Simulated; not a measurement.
# Th4S8, r2SCAN: a self-consistent calculation at fixed positions

Program: an electronic-structure code (development build), plane waves with its own PAW datasets. The cell is disordered. It was generated, and needn't be a real material.

## Input

Lengths are in Å, energies in eV and positions fractional. Keys for the starting density, mixing and convergence are left out.

```yaml
crystal:
  lattice:
    - [6.997039, 0.294907, -1.024137]
    - [-0.115795, 6.903988, -2.607433]
    - [0.099597, -0.243495, 6.156388]
  atoms:
    - { symbol: Th, position: [0.23584, 0.458719, 0.363405] }
    - { symbol: Th, position: [0.481101, 0.94937, 0.145158] }
    - { symbol: Th, position: [0.87329, 0.48817, 0.891562] }
    - { symbol: Th, position: [0.235921, 0.099979, 0.676806] }
    - { symbol: S, position: [0.037576, 0.788142, 0.755595] }
    - { symbol: S, position: [0.550434, 0.331689, 0.040342] }
    - { symbol: S, position: [0.660225, 0.107574, 0.65604] }
    - { symbol: S, position: [0.82891, 0.614489, 0.409816] }
    - { symbol: S, position: [0.7478, 0.292018, 0.365822] }
    - { symbol: S, position: [0.575747, 0.699052, 0.651889] }
    - { symbol: S, position: [0.992191, 0.074758, 0.141991] }
    - { symbol: S, position: [0.320741, 0.534614, 0.895183] }
kpoints:
  mp_grid: { grid: [3, 3, 3], shift: [0.0, 0.5, 0.5] }
magnetization:
  spin_polarized: false
scf:
  occupations: { method: fermi_dirac, width: 0.1224 }
  lower_state_search: "off"
hamiltonian:
  pseudopotentials: { kind: paw }
  xc: r2scan
basis:
  ecutwfc: 500
```

## Result

- Free energy: -60231.4732 eV per cell, -5019.2894 eV per atom (its zero depends on the PAW datasets)
- Energy extrapolated to zero smearing: -60231.2416 eV per cell
- Valence electrons: 96
- k-points at the start of the run: 14
- Spin: not polarised

Electrons near each atom are the smooth valence density's integral over a sphere (radii in Å: Th 1.40, S 1.32). The spheres may overlap, only waves up to 11 Å⁻¹ are summed, and the values aren't ionic charges.

| Atom | Electrons |
|---|---|
| Th 1 | 8.44 |
| Th 2 | 8.43 |
| Th 3 | 8.44 |
| Th 4 | 8.46 |
| S 5 | 5.34 |
| S 6 | 5.41 |
| S 7 | 5.28 |
| S 8 | 5.39 |
| S 9 | 5.35 |
| S 10 | 5.33 |
| S 11 | 5.17 |
| S 12 | 5.32 |

Long-wave Fourier components of the smooth valence density, as its integral over the cell times exp(-iG·r), in electrons:

| h k l | d, Å | Re | Im |
|---|---|---|---|
| 1 0 0 | 7.015 | -3.06 | -0.74 |
| 0 1 0 | 6.794 | -6.36 | -6.30 |
| 0 0 1 | 5.639 | 1.23 | 4.48 |
| 0 1 -1 | 5.503 | 5.77 | -1.22 |
| 1 1 0 | 4.945 | -6.10 | -2.16 |
| 1 -1 0 | 4.818 | -5.15 | -4.78 |
| 1 0 -1 | 4.652 | -3.22 | -3.09 |
| 1 1 -1 | 4.628 | 0.81 | -0.72 |
| 1 0 1 | 4.176 | -0.08 | 2.61 |
| 1 -1 1 | 4.082 | 4.12 | 1.55 |
| 0 1 1 | 3.696 | -4.77 | 0.06 |
| 0 2 -1 | 3.582 | -2.37 | 11.7 |
| 2 0 0 | 3.507 | -2.83 | 0.83 |
| 0 2 0 | 3.397 | 10.2 | -5.00 |

This state isn't known to be the ground state.
